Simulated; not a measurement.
# F2Sr2Se2Cu2, r2SCAN +U: a self-consistent calculation at fixed positions

Program: an electronic-structure code (development build), plane waves with its own PAW datasets. The cell matches entry 1528748 of the Crystallography Open Database, at 0.964 times its volume per atom.

## Input

Lengths are in Å, energies in eV and positions fractional. Keys for the starting density, mixing and convergence are left out.

```yaml
crystal:
  lattice:
    - [4.01388953, 0.0, 0.0]
    - [0.0, 4.01388953, 0.0]
    - [0.0, 0.0, 8.73512459]
  atoms:
    - { symbol: F, position: [0.25, 0.75, 0.5] }
    - { symbol: F, position: [0.75, 0.25, 0.5] }
    - { symbol: Sr, position: [0.25, 0.25, 0.1601] }
    - { symbol: Sr, position: [0.75, 0.75, 0.8399] }
    - { symbol: Se, position: [0.25, 0.25, 0.6708] }
    - { symbol: Se, position: [0.75, 0.75, 0.3292] }
    - { symbol: Cu, position: [0.25, 0.75, 0.0], spin: 1.0 }
    - { symbol: Cu, position: [0.75, 0.25, 0.0], spin: 1.0 }
kpoints:
  mp_grid: { grid: [5, 5, 2], shift: [0.5, 0.5, 0.5] }
magnetization:
  spin_polarized: true
scf:
  occupations: { method: gaussian, width: 0.0429 }
hamiltonian:
  pseudopotentials: { kind: paw }
  xc: r2scan
  hubbard:
    projectors: all-electron-ortho-atomic
    sites: [{ species: Cu, l: d, u_eff: 5.61 }]
basis:
  ecutwfc: 500
```

## Result

- Free energy: -32939.6223 eV per cell, -4117.4528 eV per atom (its zero depends on the PAW datasets)
- Energy extrapolated to zero smearing: -32939.6203 eV per cell
- Valence electrons: 104
- k-points at the start of the run: 25 (the crystal's symmetry wasn't imposed)
- Spin: collinear
- Total spin moment of the cell: about 3.6 μB

Electrons near each atom are the smooth valence density's integral over a sphere (radii in Å: F 0.96, Sr 1.40, Se 1.40, Cu 1.40). The spheres may overlap, only waves up to 11 Å⁻¹ are summed, and the values aren't ionic charges. The spin moments are the program's own, from other spheres that don't overlap.

| Atom | Electrons | Spin moment, μB |
|---|---|---|
| F 1 | 6.59 | 0.40 |
| F 2 | 6.59 | 0.40 |
| Sr 3 | 8.42 | 0.04 |
| Sr 4 | 8.42 | 0.04 |
| Se 5 | 14.67 | 0.77 |
| Se 6 | 14.67 | 0.77 |
| Cu 7 | 18.82 | 0.08 |
| Cu 8 | 18.82 | 0.08 |

Long-wave Fourier components of the smooth valence density, as its integral over the cell times exp(-iG·r), in electrons:

| h k l | d, Å | Re | Im |
|---|---|---|---|
| 0 0 1 | 8.735 | 18.0 | 0.00 |
| 0 0 2 | 4.368 | 26.0 | 0.00 |
| 0 1 1 | 3.647 | 11.8 | 0.00 |
| 0 1 -1 | 3.647 | -11.8 | 0.00 |
| 1 0 1 | 3.647 | 11.8 | 0.00 |
| 1 0 -1 | 3.647 | -11.8 | 0.00 |
| 0 1 2 | 2.955 | -26.1 | 0.00 |
| 0 1 -2 | 2.955 | 26.1 | 0.00 |
| 1 0 2 | 2.955 | -26.1 | 0.00 |
| 1 0 -2 | 2.955 | 26.1 | 0.00 |
| 0 0 3 | 2.912 | 30.3 | 0.00 |
| 1 1 0 | 2.838 | 9.65 | 0.00 |
| 1 -1 0 | 2.838 | -9.65 | 0.00 |
| 1 1 1 | 2.699 | 22.7 | 0.00 |

This state isn't known to be the ground state.
